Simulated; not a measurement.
# B2EuIr3, PBE: a self-consistent calculation at fixed positions

Program: an electronic-structure code (development build), plane waves with its own PAW datasets. The cell is a known structure type with other elements put in, then strained and with its atoms displaced. It was generated, and needn't be a real material.

## Input

Lengths are in Å, energies in eV and positions fractional. Keys for the starting density, mixing and convergence are left out.

```yaml
crystal:
  lattice:
    - [5.785358, 0.003439, 0.0043]
    - [-2.8897, 5.011507, -0.003529]
    - [0.002231, -0.000826, 3.014658]
  atoms:
    - { symbol: B, position: [0.355909, 0.642162, 0.984095] }
    - { symbol: B, position: [0.609372, 0.340234, 0.962525] }
    - { symbol: Eu, position: [0.993136, 0.979885, 0.016647] }
    - { symbol: Ir, position: [0.550632, 0.00582, 0.531955] }
    - { symbol: Ir, position: [0.512282, 0.496909, 0.44192] }
    - { symbol: Ir, position: [0.000465, 0.535642, 0.478972] }
kpoints:
  mp_grid: { grid: [4, 4, 6], shift: [0.5, 0.5, 0.0] }
magnetization:
  spin_polarized: false
scf:
  occupations: { method: fermi_dirac }
  lower_state_search: "off"
hamiltonian:
  pseudopotentials: { kind: paw }
  xc: pbe
basis:
  ecutwfc: 420
```

## Result

- Free energy: -44879.6196 eV per cell, -7479.9366 eV per atom (its zero depends on the PAW datasets)
- Energy extrapolated to zero smearing: -44879.2132 eV per cell
- Valence electrons: 74
- k-points at the start of the run: 48
- Spin: not polarised

Electrons near each atom are the smooth valence density's integral over a sphere (radii in Å: B 1.15, Eu 1.40, Ir 1.40). The spheres may overlap, only waves up to 11 Å⁻¹ are summed, and the values aren't ionic charges.

| Atom | Electrons |
|---|---|
| B 1 | 2.99 |
| B 2 | 3.32 |
| Eu 3 | 14.88 |
| Ir 4 | 15.98 |
| Ir 5 | 16.59 |
| Ir 6 | 15.92 |

Long-wave Fourier components of the smooth valence density, as its integral over the cell times exp(-iG·r), in electrons:

| h k l | d, Å | Re | Im |
|---|---|---|---|
| 1 0 0 | 5.014 | -2.79 | 5.63 |
| 0 1 0 | 5.013 | -2.80 | 3.87 |
| 1 -1 0 | 5.008 | -0.46 | -1.70 |
| 0 0 1 | 3.015 | -16.7 | -3.46 |
| 1 1 0 | 2.895 | 2.79 | 7.01 |
| 2 -1 0 | 2.893 | 0.25 | -5.78 |
| 1 -2 0 | 2.893 | 0.97 | 5.68 |
| 1 0 1 | 2.585 | 13.8 | -3.79 |
| 1 -1 1 | 2.585 | 15.1 | -4.90 |
| 0 1 -1 | 2.584 | 14.2 | -5.21 |
| 0 1 1 | 2.583 | 15.2 | 4.34 |
| 1 0 -1 | 2.582 | 14.4 | -2.16 |
| 1 -1 -1 | 2.581 | 17.0 | 4.12 |
| 2 0 0 | 2.507 | 30.4 | -5.38 |

This state isn't known to be the ground state.
